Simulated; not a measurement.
# Nd2Co2SiC, a composed functional: a self-consistent calculation at fixed positions

Program: an electronic-structure code (development build), plane waves with its own PAW datasets. The cell is strained, with displaced atoms. It was generated, and needn't be a real material.

## Input

Lengths are in Å, energies in eV and positions fractional. Keys for the starting density, mixing and convergence are left out.

```yaml
crystal:
  lattice:
    - [-1.950412, 3.001861, 4.342213]
    - [3.907324, -0.007399, 0.007969]
    - [1.939077, 2.983375, -4.334625]
  atoms:
    - { symbol: Nd, position: [0.317909, 0.812817, 0.69495] }
    - { symbol: Nd, position: [0.703626, 0.158824, 0.315331] }
    - { symbol: Co, position: [0.778971, 0.522599, 0.772048] }
    - { symbol: Co, position: [0.209836, 0.519289, 0.202784] }
    - { symbol: Si, position: [0.982096, 0.990739, 0.992959] }
    - { symbol: C, position: [0.50072, 0.508771, 0.495409] }
kpoints:
  mp_grid: { grid: [4, 5, 4], shift: [0.5, 0.0, 0.5] }
magnetization:
  spin_polarized: false
scf:
  occupations: { method: fermi_dirac, width: 0.0787 }
  lower_state_search: "off"
hamiltonian:
  pseudopotentials: { kind: paw }
  xc: { exchange: { rpbe: 0.73, pbe: 0.27 }, correlation: lyp }
basis:
  ecutwfc: 420
```

## Result

- Free energy: -25813.7314 eV per cell, -4302.2886 eV per atom (its zero depends on the PAW datasets)
- Energy extrapolated to zero smearing: -25813.3830 eV per cell
- Valence electrons: 70
- k-points at the start of the run: 40
- Spin: not polarised

Electrons near each atom are the smooth valence density's integral over a sphere (radii in Å: Nd 1.40, Co 1.39, Si 1.40, C 1.06). The spheres may overlap, only waves up to 11 Å⁻¹ are summed, and the values aren't ionic charges.

| Atom | Electrons |
|---|---|
| Nd 1 | 11.64 |
| Nd 2 | 11.64 |
| Co 3 | 17.64 |
| Co 4 | 17.40 |
| Si 5 | 3.63 |
| C 6 | 4.28 |

Long-wave Fourier components of the smooth valence density, as its integral over the cell times exp(-iG·r), in electrons:

| h k l | d, Å | Re | Im |
|---|---|---|---|
| 1 0 0 | 4.934 | -1.44 | 1.03 |
| 0 0 1 | 4.922 | -1.80 | 0.77 |
| 1 0 -1 | 4.342 | 20.8 | -0.74 |
| 0 1 0 | 3.569 | -20.9 | 4.56 |
| 1 -1 -1 | 3.558 | -24.5 | -2.95 |
| 1 -1 0 | 3.277 | -15.6 | 1.57 |
| 0 1 1 | 3.266 | -16.4 | -0.43 |
| 1 0 1 | 2.993 | -6.22 | -3.70 |
| 0 1 -1 | 2.619 | 5.08 | 1.69 |
| 1 1 0 | 2.616 | 4.70 | 0.65 |
| 2 -1 -1 | 2.613 | 6.71 | -2.15 |
| 2 0 -1 | 2.609 | 13.1 | -0.85 |
| 1 -1 -2 | 2.604 | 6.12 | -0.87 |
| 1 0 -2 | 2.603 | 13.2 | -0.50 |

This state isn't known to be the ground state.
